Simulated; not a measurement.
# CdI2, PBE: a self-consistent calculation at fixed positions

Program: an electronic-structure code (development build), plane waves with its own PAW datasets. The cell is a known structure type with other elements put in, at an estimated volume. It was generated, and needn't be a real material.

## Input

Lengths are in Å, energies in eV and positions fractional. Keys for the starting density, mixing and convergence are left out.

```yaml
crystal:
  lattice:
    - [4.066376, 0.0, 0.0]
    - [-2.033188, 3.521588, 0.0]
    - [-2.033188, 1.173863, 6.831125]
  atoms:
    - { symbol: Cd, position: [0.0, 0.0, 0.0] }
    - { symbol: I, position: [0.25, 0.75, 0.75] }
    - { symbol: I, position: [0.75, 0.25, 0.25] }
kpoints:
  mp_grid: { grid: [5, 5, 3], shift: [0.0, 0.0, 0.0] }
magnetization:
  spin_polarized: false
scf:
  occupations: { method: gaussian, width: 0.2655 }
  lower_state_search: "off"
hamiltonian:
  pseudopotentials: { kind: paw }
  xc: pbe
basis:
  ecutwfc: 420
```

## Result

- Free energy: -23281.7555 eV per cell, -7760.5852 eV per atom (its zero depends on the PAW datasets)
- Energy extrapolated to zero smearing: -23281.7555 eV per cell
- Valence electrons: 54
- k-points at the start of the run: 24
- Spin: not polarised

Electrons near each atom are the smooth valence density's integral over a sphere (radii in Å: Cd 1.40, I 1.40). The spheres may overlap, only waves up to 11 Å⁻¹ are summed, and the values aren't ionic charges.

| Atom | Electrons |
|---|---|
| Cd 1 | 18.68 |
| I 2 | 15.13 |
| I 3 | 15.13 |

Long-wave Fourier components of the smooth valence density, as its integral over the cell times exp(-iG·r), in electrons:

| h k l | d, Å | Re | Im |
|---|---|---|---|
| 0 0 1 | 6.831 | 18.2 | 0.00 |
| 0 1 0 | 3.471 | 14.6 | 0.00 |
| 1 -1 -1 | 3.471 | 14.6 | 0.00 |
| 1 0 0 | 3.471 | 14.6 | 0.00 |
| 0 0 2 | 3.416 | -7.91 | 0.00 |
| 0 1 1 | 3.330 | -7.72 | 0.00 |
| 1 0 -1 | 3.330 | -7.72 | 0.00 |
| 1 -1 0 | 3.330 | -7.72 | 0.00 |
| 0 1 -1 | 2.902 | 32.8 | 0.00 |
| 1 0 1 | 2.902 | 32.8 | 0.00 |
| 1 -1 -2 | 2.902 | 32.8 | 0.00 |
| 0 1 2 | 2.671 | 12.3 | 0.00 |
| 1 0 -2 | 2.671 | 12.3 | 0.00 |
| 1 -1 1 | 2.671 | 12.3 | 0.00 |

This state isn't known to be the ground state.
